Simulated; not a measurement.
# Rb2NaGaBr6, a composed functional: a self-consistent calculation at fixed positions

Program: an electronic-structure code (development build), plane waves with its own PAW datasets. The cell is a known structure type with other elements put in, at an estimated volume. It was generated, and needn't be a real material.

## Input

Lengths are in Å, energies in eV and positions fractional. Keys for the starting density, mixing and convergence are left out.

```yaml
crystal:
  lattice:
    - [0.0, 5.049446, 5.049446]
    - [5.049446, 0.0, 5.049446]
    - [5.049446, 5.049446, 0.0]
  atoms:
    - { symbol: Rb, position: [0.25, 0.25, 0.25] }
    - { symbol: Rb, position: [0.75, 0.75, 0.75] }
    - { symbol: Na, position: [0.5, 0.5, 0.5] }
    - { symbol: Ga, position: [0.0, 0.0, 0.0] }
    - { symbol: Br, position: [0.77, 0.23, 0.23] }
    - { symbol: Br, position: [0.23, 0.77, 0.23] }
    - { symbol: Br, position: [0.23, 0.77, 0.77] }
    - { symbol: Br, position: [0.77, 0.23, 0.77] }
    - { symbol: Br, position: [0.23, 0.23, 0.77] }
    - { symbol: Br, position: [0.77, 0.77, 0.23] }
kpoints:
  mp_grid: { grid: [2, 2, 2], shift: [0, 0, 0] }
magnetization:
  spin_polarized: false
scf:
  occupations: { method: fermi_dirac }
hamiltonian:
  pseudopotentials: { kind: paw }
  xc:
    exchange: pbe
    correlation: pbe
    exx: { coeff: 0.115, omega: 0.246 }
basis:
  ecutwfc: 420
```

## Result

The hybrid ran on the mesh above. Its free energy and density were then corrected to a 3×3×3 mesh, by adding the change that a PBE run showed between the two meshes.

- Free energy: -28522.0850 eV per cell, -2852.2085 eV per atom (its zero depends on the PAW datasets)
- Valence electrons: 82
- k-points at the start of the run: 3
- Spin: not polarised

Electrons near each atom are the smooth valence density's integral over a sphere (radii in Å: Rb 1.40, Na 1.40, Ga 1.40, Br 1.40). The spheres may overlap, only waves up to 11 Å⁻¹ are summed, and the values aren't ionic charges.

| Atom | Electrons |
|---|---|
| Rb 1 | 7.47 |
| Rb 2 | 7.47 |
| Na 3 | 8.44 |
| Ga 4 | 12.78 |
| Br 5 | 6.25 |
| Br 6 | 6.25 |
| Br 7 | 6.25 |
| Br 8 | 6.25 |
| Br 9 | 6.25 |
| Br 10 | 6.25 |

Long-wave Fourier components of the smooth valence density, as its integral over the cell times exp(-iG·r), in electrons:

| h k l | d, Å | Re | Im |
|---|---|---|---|
| 0 0 1 | 5.831 | 7.62 | 0.00 |
| 0 1 0 | 5.831 | 7.62 | 0.00 |
| 1 0 0 | 5.831 | 7.62 | 0.00 |
| 1 1 1 | 5.831 | 7.62 | 0.00 |
| 0 1 1 | 5.049 | 16.4 | 0.00 |
| 1 0 1 | 5.049 | 16.4 | 0.00 |
| 1 1 0 | 5.049 | 16.4 | 0.00 |
| 0 1 -1 | 3.571 | 19.7 | 0.00 |
| 1 0 -1 | 3.571 | 19.7 | 0.00 |
| 1 1 2 | 3.571 | 19.7 | 0.00 |
| 1 2 1 | 3.571 | 19.7 | 0.00 |
| 1 -1 0 | 3.571 | 19.7 | 0.00 |
| 2 1 1 | 3.571 | 19.7 | 0.00 |
| 0 1 2 | 3.045 | 1.70 | 0.00 |

This state isn't known to be the ground state.
